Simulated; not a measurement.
# Ba2Ti2S4, r2SCAN: a self-consistent calculation at fixed positions

Program: an electronic-structure code (development build), plane waves with its own PAW datasets. The cell is a known structure type with other elements put in, at an estimated volume. It was generated, and needn't be a real material.

## Input

Lengths are in Å, energies in eV and positions fractional. Keys for the starting density, mixing and convergence are left out.

```yaml
crystal:
  lattice:
    - [4.28178609, 0.0, 0.0]
    - [0.0, 4.81824125, 0.0]
    - [0.0, 0.0, 9.4898564]
  atoms:
    - { symbol: Ba, position: [0.25, 0.75, 0.32245] }
    - { symbol: Ba, position: [0.75, 0.25, 0.67755] }
    - { symbol: Ti, position: [0.75, 0.25, 0.0906], spin: 1.0 }
    - { symbol: Ti, position: [0.25, 0.75, 0.9094], spin: 1.0 }
    - { symbol: S, position: [0.75, 0.75, 0.0557] }
    - { symbol: S, position: [0.25, 0.25, 0.9443] }
    - { symbol: S, position: [0.75, 0.25, 0.3473] }
    - { symbol: S, position: [0.25, 0.75, 0.6527] }
kpoints:
  mp_grid: { grid: [4, 4, 2], shift: [0.5, 0.0, 0.0] }
magnetization:
  spin_polarized: true
scf:
  occupations: { method: methfessel_paxton, width: 0.2311 }
hamiltonian:
  pseudopotentials: { kind: paw }
  xc: r2scan
total_charge: -1
basis:
  ecutwfc: 500
```

## Result

- Free energy: -20565.7036 eV per cell, -2570.7130 eV per atom (its zero depends on the PAW datasets)
- Energy extrapolated to zero smearing: -20565.7089 eV per cell
- Valence electrons: 69
- k-points at the start of the run: 16 (the crystal's symmetry wasn't imposed)
- Spin: collinear
- Total spin moment of the cell: about 0.0 μB

Electrons near each atom are the smooth valence density's integral over a sphere (radii in Å: Ba 1.40, Ti 1.40, S 1.32). The spheres may overlap, only waves up to 11 Å⁻¹ are summed, and the values aren't ionic charges. The spin moments are the program's own, from other spheres that don't overlap.

| Atom | Electrons | Spin moment, μB |
|---|---|---|
| Ba 1 | 7.41 | 0.02 |
| Ba 2 | 7.41 | -0.02 |
| Ti 3 | 11.03 | 1.14 |
| Ti 4 | 11.03 | -1.14 |
| S 5 | 5.60 | 0.00 |
| S 6 | 5.60 | 0.00 |
| S 7 | 5.44 | 0.00 |
| S 8 | 5.44 | 0.00 |

Long-wave Fourier components of the smooth valence density, as its integral over the cell times exp(-iG·r), in electrons:

| h k l | d, Å | Re | Im |
|---|---|---|---|
| 0 0 1 | 9.490 | 15.3 | 0.00 |
| 0 0 2 | 4.745 | 4.12 | 0.00 |
| 0 1 1 | 4.296 | -3.84 | 0.00 |
| 0 1 -1 | 4.296 | 3.84 | 0.00 |
| 1 0 1 | 3.903 | 9.28 | 0.00 |
| 1 0 -1 | 3.903 | -9.28 | 0.00 |
| 0 1 2 | 3.381 | -10.7 | 0.00 |
| 0 1 -2 | 3.381 | 10.7 | 0.00 |
| 1 1 0 | 3.201 | 23.1 | 0.00 |
| 1 -1 0 | 3.201 | -23.1 | 0.00 |
| 1 0 2 | 3.179 | 18.2 | 0.00 |
| 1 0 -2 | 3.179 | -18.2 | 0.00 |
| 0 0 3 | 3.163 | 13.8 | 0.00 |
| 1 1 1 | 3.033 | 1.06 | 0.00 |

This state isn't known to be the ground state.
